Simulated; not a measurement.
# AuTb2Si4Al6, PBE: a self-consistent calculation at fixed positions

Program: an electronic-structure code (development build), plane waves with its own PAW datasets. The cell is a slab in vacuum. It was generated, and needn't be a real material.

## Input

Lengths are in Å, energies in eV and positions fractional. Keys for the starting density, mixing and convergence are left out.

```yaml
crystal:
  lattice:
    - [4.046077, 0.0, 0.0]
    - [-1.661231, 16.519793, 0.0]
    - [0.0, 0.0, 16.04128]
  atoms:
    - { symbol: Au, position: [0.224536, 0.998872, 0.114589] }
    - { symbol: Tb, position: [0.899903, 0.288531, 0.216971] }
    - { symbol: Tb, position: [0.616487, 0.697946, 0.018174] }
    - { symbol: Si, position: [0.441944, 0.376674, 0.148389] }
    - { symbol: Si, position: [0.059806, 0.589734, 0.086781] }
    - { symbol: Al, position: [0.78389, 0.038109, 0.043919] }
    - { symbol: Al, position: [0.633465, 0.945457, 0.178048] }
    - { symbol: Al, position: [0.050862, 0.446201, 0.07252] }
    - { symbol: Al, position: [0.447816, 0.550946, 0.151974] }
    - { symbol: Si, position: [0.872352, 0.190138, 0.059572] }
    - { symbol: Si, position: [0.666252, 0.793774, 0.17274] }
    - { symbol: Al, position: [0.335222, 0.139102, 0.108164] }
    - { symbol: Al, position: [0.151585, 0.836163, 0.104423] }
kpoints:
  mp_grid: { grid: [5, 1, 1], shift: [0.0, 0.0, 0.0] }
magnetization:
  spin_polarized: false
scf:
  occupations: { method: fermi_dirac }
  lower_state_search: "off"
hamiltonian:
  pseudopotentials: { kind: paw }
  xc: pbe
basis:
  ecutwfc: 420
```

## Result

- Free energy: -38786.7723 eV per cell, -2983.5979 eV per atom (its zero depends on the PAW datasets)
- Energy extrapolated to zero smearing: -38785.8263 eV per cell
- Valence electrons: 91
- k-points at the start of the run: 3
- Spin: not polarised

Electrons near each atom are the smooth valence density's integral over a sphere (radii in Å: Au 1.40, Tb 1.40, Si 1.40, Al 1.40). The spheres may overlap, only waves up to 11 Å⁻¹ are summed, and the values aren't ionic charges.

| Atom | Electrons |
|---|---|
| Au 1 | 18.38 |
| Tb 2 | 16.92 |
| Tb 3 | 16.87 |
| Si 4 | 3.30 |
| Si 5 | 3.60 |
| Al 6 | 2.38 |
| Al 7 | 2.41 |
| Al 8 | 2.06 |
| Al 9 | 2.24 |
| Si 10 | 3.36 |
| Si 11 | 3.29 |
| Al 12 | 2.46 |
| Al 13 | 2.16 |

Long-wave Fourier components of the smooth valence density, as its integral over the cell times exp(-iG·r), in electrons:

| h k l | d, Å | Re | Im |
|---|---|---|---|
| 0 1 0 | 16.520 | 8.09 | -0.32 |
| 0 0 1 | 16.041 | 60.0 | -53.0 |
| 0 1 1 | 11.508 | -6.21 | 5.15 |
| 0 1 -1 | 11.508 | 20.0 | 18.1 |
| 0 2 0 | 8.260 | -9.13 | -2.17 |
| 0 0 2 | 8.021 | 6.87 | -52.2 |
| 0 2 1 | 7.343 | 7.19 | -6.43 |
| 0 2 -1 | 7.343 | -10.6 | -14.3 |
| 0 1 2 | 7.215 | -1.42 | 14.0 |
| 0 1 -2 | 7.215 | 3.47 | 39.6 |
| 0 2 2 | 5.754 | 5.18 | -29.8 |
| 0 2 -2 | 5.754 | 2.21 | -12.6 |
| 0 3 0 | 5.507 | 34.5 | 2.88 |
| 0 0 3 | 5.347 | -11.3 | -18.6 |

This state isn't known to be the ground state.
